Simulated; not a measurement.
# N2Na, PBE: a self-consistent calculation at fixed positions

Program: an electronic-structure code (development build), plane waves with its own PAW datasets. The system is an isolated atom, molecule or cluster in a periodic box.

## Input

Lengths are in Å, energies in eV and positions fractional. Keys for the starting density, mixing and convergence are left out.

```yaml
crystal:
  lattice:
    - [13.022199, 0.0, 0.0]
    - [0.0, 13.395208, 0.0]
    - [0.0, 0.0, 13.190788]
  atoms:
    - { symbol: "N", position: [0.414272701, 0.597263318, 0.591022032] }
    - { symbol: Na, position: [0.4649296, 0.539600851, 0.431289477] }
    - { symbol: "N", position: [0.585727299, 0.402736682, 0.408977968] }
kpoints:
  mp_grid: { grid: [1, 1, 1], shift: [0.0, 0.0, 0.0] }
magnetization:
  spin_polarized: true
scf:
  occupations: { method: gaussian, width: 0.0305 }
hamiltonian:
  pseudopotentials: { kind: paw }
  xc: pbe
basis:
  ecutwfc: 420
```

## Result

- Free energy: -2245.0956 eV per cell, -748.3652 eV per atom (its zero depends on the PAW datasets)
- Energy extrapolated to zero smearing: -2245.0956 eV per cell
- Valence electrons: 19
- k-points at the start of the run: 1
- Spin: collinear
- Total spin moment of the cell: about 5.0 μB

Electrons near each atom are the smooth valence density's integral over a sphere (radii in Å: N 1.02, Na 1.40). The spheres may overlap, only waves up to 11 Å⁻¹ are summed, and the values aren't ionic charges. The spin moments are the program's own, from other spheres that don't overlap.

| Atom | Electrons | Spin moment, μB |
|---|---|---|
| N 1 | 4.18 | 1.99 |
| Na 2 | 8.25 | 0.00 |
| N 3 | 4.16 | 2.07 |

Long-wave Fourier components of the smooth valence density, as its integral over the cell times exp(-iG·r), in electrons:

| h k l | d, Å | Re | Im |
|---|---|---|---|
| 0 1 0 | 13.395 | -16.5 | 2.03 |
| 0 0 1 | 13.191 | -16.2 | -3.43 |
| 1 0 0 | 13.022 | -16.9 | -1.80 |
| 0 1 1 | 9.399 | 11.8 | 1.46 |
| 0 1 -1 | 9.399 | 16.4 | -5.11 |
| 1 1 0 | 9.337 | 18.2 | -0.23 |
| 1 -1 0 | 9.337 | 11.4 | 3.68 |
| 1 0 1 | 9.267 | 16.6 | 4.92 |
| 1 0 -1 | 9.267 | 12.4 | -1.69 |
| 1 1 1 | 7.621 | -15.2 | -3.13 |
| 1 1 -1 | 7.621 | -15.8 | 3.55 |
| 1 -1 1 | 7.621 | -13.2 | -6.30 |
| 1 -1 -1 | 7.621 | -6.55 | -0.31 |
| 0 2 0 | 6.698 | 10.3 | -3.80 |

This state isn't known to be the ground state.
